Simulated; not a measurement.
# Gd2PtSi4Al5In, PBE: a self-consistent calculation at fixed positions

Program: an electronic-structure code (development build), plane waves with its own PAW datasets. The cell is a crystal's, with a point defect. It was generated, and needn't be a real material.

## Input

Lengths are in Å, energies in eV and positions fractional. Keys for the starting density, mixing and convergence are left out.

```yaml
crystal:
  lattice:
    - [4.354911, -0.00808, -0.039003]
    - [-2.184453, 3.723856, -0.087236]
    - [-2.339237, 0.740114, 16.852554]
  atoms:
    - { symbol: Gd, position: [0.373343, 0.513405, 0.304742] }
    - { symbol: Gd, position: [0.630813, 0.491957, 0.69527] }
    - { symbol: Pt, position: [0.938164, 0.981689, 0.985467] }
    - { symbol: Si, position: [0.124341, 0.893472, 0.398486] }
    - { symbol: Si, position: [0.856405, 0.172673, 0.578061] }
    - { symbol: Si, position: [0.771084, 0.239921, 0.209051] }
    - { symbol: Si, position: [0.219773, 0.737746, 0.796754] }
    - { symbol: Al, position: [0.875478, 0.218065, 0.45171] }
    - { symbol: Al, position: [0.232928, 0.886149, 0.549604] }
    - { symbol: Al, position: [0.682771, 0.318393, 0.039856] }
    - { symbol: Al, position: [0.295401, 0.664403, 0.948768] }
    - { symbol: Al, position: [0.129166, 0.988088, 0.158779] }
    - { symbol: In, position: [0.938343, 0.077186, 0.851749] }
kpoints:
  mp_grid: { grid: [5, 5, 1], shift: [0.0, 0.5, 0.0] }
magnetization:
  spin_polarized: false
scf:
  occupations: { method: fermi_dirac }
  lower_state_search: "off"
hamiltonian:
  pseudopotentials: { kind: paw }
  xc: pbe
basis:
  ecutwfc: 420
```

## Result

- Free energy: -42004.5230 eV per cell, -3231.1172 eV per atom (its zero depends on the PAW datasets)
- Energy extrapolated to zero smearing: -42003.6310 eV per cell
- Valence electrons: 98
- k-points at the start of the run: 13
- Spin: not polarised

Electrons near each atom are the smooth valence density's integral over a sphere (radii in Å: Gd 1.40, Pt 1.40, Si 1.40, Al 1.40, In 1.40). The spheres may overlap, only waves up to 11 Å⁻¹ are summed, and the values aren't ionic charges.

| Atom | Electrons |
|---|---|
| Gd 1 | 15.93 |
| Gd 2 | 15.86 |
| Pt 3 | 17.40 |
| Si 4 | 3.42 |
| Si 5 | 3.62 |
| Si 6 | 3.36 |
| Si 7 | 3.46 |
| Al 8 | 2.31 |
| Al 9 | 2.16 |
| Al 10 | 2.04 |
| Al 11 | 2.33 |
| Al 12 | 1.95 |
| In 13 | 11.93 |

Long-wave Fourier components of the smooth valence density, as its integral over the cell times exp(-iG·r), in electrons:

| h k l | d, Å | Re | Im |
|---|---|---|---|
| 0 0 1 | 16.845 | 10.5 | 9.12 |
| 0 0 2 | 8.423 | -8.29 | 13.2 |
| 0 0 3 | 5.615 | 25.3 | 8.30 |
| 0 0 4 | 4.211 | 10.5 | -0.19 |
| 1 -1 -1 | 3.750 | -0.11 | 2.46 |
| 1 0 -1 | 3.733 | 37.2 | -0.74 |
| 1 -1 0 | 3.731 | 28.0 | 9.69 |
| 1 0 0 | 3.727 | 7.08 | 7.61 |
| 0 1 0 | 3.721 | -0.67 | -3.04 |
| 0 1 1 | 3.645 | 24.1 | 5.80 |
| 0 1 -1 | 3.622 | 20.5 | -6.21 |
| 1 -1 -2 | 3.594 | 16.7 | -5.69 |
| 1 0 -2 | 3.569 | 11.6 | -5.74 |
| 1 0 1 | 3.550 | 1.93 | 13.1 |

This state isn't known to be the ground state.
